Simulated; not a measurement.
# Ga, r2SCAN: a self-consistent calculation at fixed positions

Program: an electronic-structure code (development build), plane waves with its own PAW datasets. The system is an isolated atom, molecule or cluster in a periodic box.

## Input

Lengths are in Å, energies in eV and positions fractional. Keys for the starting density, mixing and convergence are left out.

```yaml
crystal:
  lattice:
    - [10.8301, 0.0, 0.0]
    - [0.0, 10.8301, 0.0]
    - [0.0, 0.0, 10.8301]
  atoms:
    - { symbol: Ga, position: [0.5, 0.5, 0.5], spin: 1.0 }
kpoints:
  mp_grid: { grid: [1, 1, 1], shift: [0.0, 0.0, 0.0] }
magnetization:
  spin_polarized: true
scf:
  occupations: { method: fermi_dirac }
hamiltonian:
  pseudopotentials: { kind: paw }
  xc: r2scan
basis:
  ecutwfc: 500
```

## Result

- Free energy: -3787.4360 eV per cell, -3787.4360 eV per atom (its zero depends on the PAW datasets)
- Energy extrapolated to zero smearing: -3787.4167 eV per cell
- Valence electrons: 13
- k-points at the start of the run: 1 (the crystal's symmetry wasn't imposed)
- Spin: collinear
- Total spin moment of the cell: about 1.0 μB

Electrons near each atom are the smooth valence density's integral over a sphere (radii in Å: Ga 1.40). The spheres may overlap, only waves up to 11 Å⁻¹ are summed, and the values aren't ionic charges. The spin moments are the program's own, from other spheres that don't overlap.

| Atom | Electrons | Spin moment, μB |
|---|---|---|
| Ga 1 | 11.49 | 1.00 |

Long-wave Fourier components of the smooth valence density, as its integral over the cell times exp(-iG·r), in electrons:

| h k l | d, Å | Re | Im |
|---|---|---|---|
| 0 0 1 | 10.830 | -12.5 | 0.00 |
| 0 1 0 | 10.830 | -12.5 | 0.00 |
| 1 0 0 | 10.830 | -12.5 | 0.00 |
| 0 1 1 | 7.658 | 11.9 | 0.00 |
| 0 1 -1 | 7.658 | 12.2 | 0.00 |
| 1 0 1 | 7.658 | 11.9 | 0.00 |
| 1 0 -1 | 7.658 | 12.2 | 0.00 |
| 1 1 0 | 7.658 | 11.9 | 0.00 |
| 1 -1 0 | 7.658 | 12.2 | 0.00 |
| 1 1 1 | 6.253 | -11.3 | 0.00 |
| 1 1 -1 | 6.253 | -11.7 | 0.00 |
| 1 -1 1 | 6.253 | -11.7 | 0.00 |
| 1 -1 -1 | 6.253 | -11.7 | 0.00 |
| 0 0 2 | 5.415 | 11.3 | 0.00 |

This state isn't known to be the ground state.
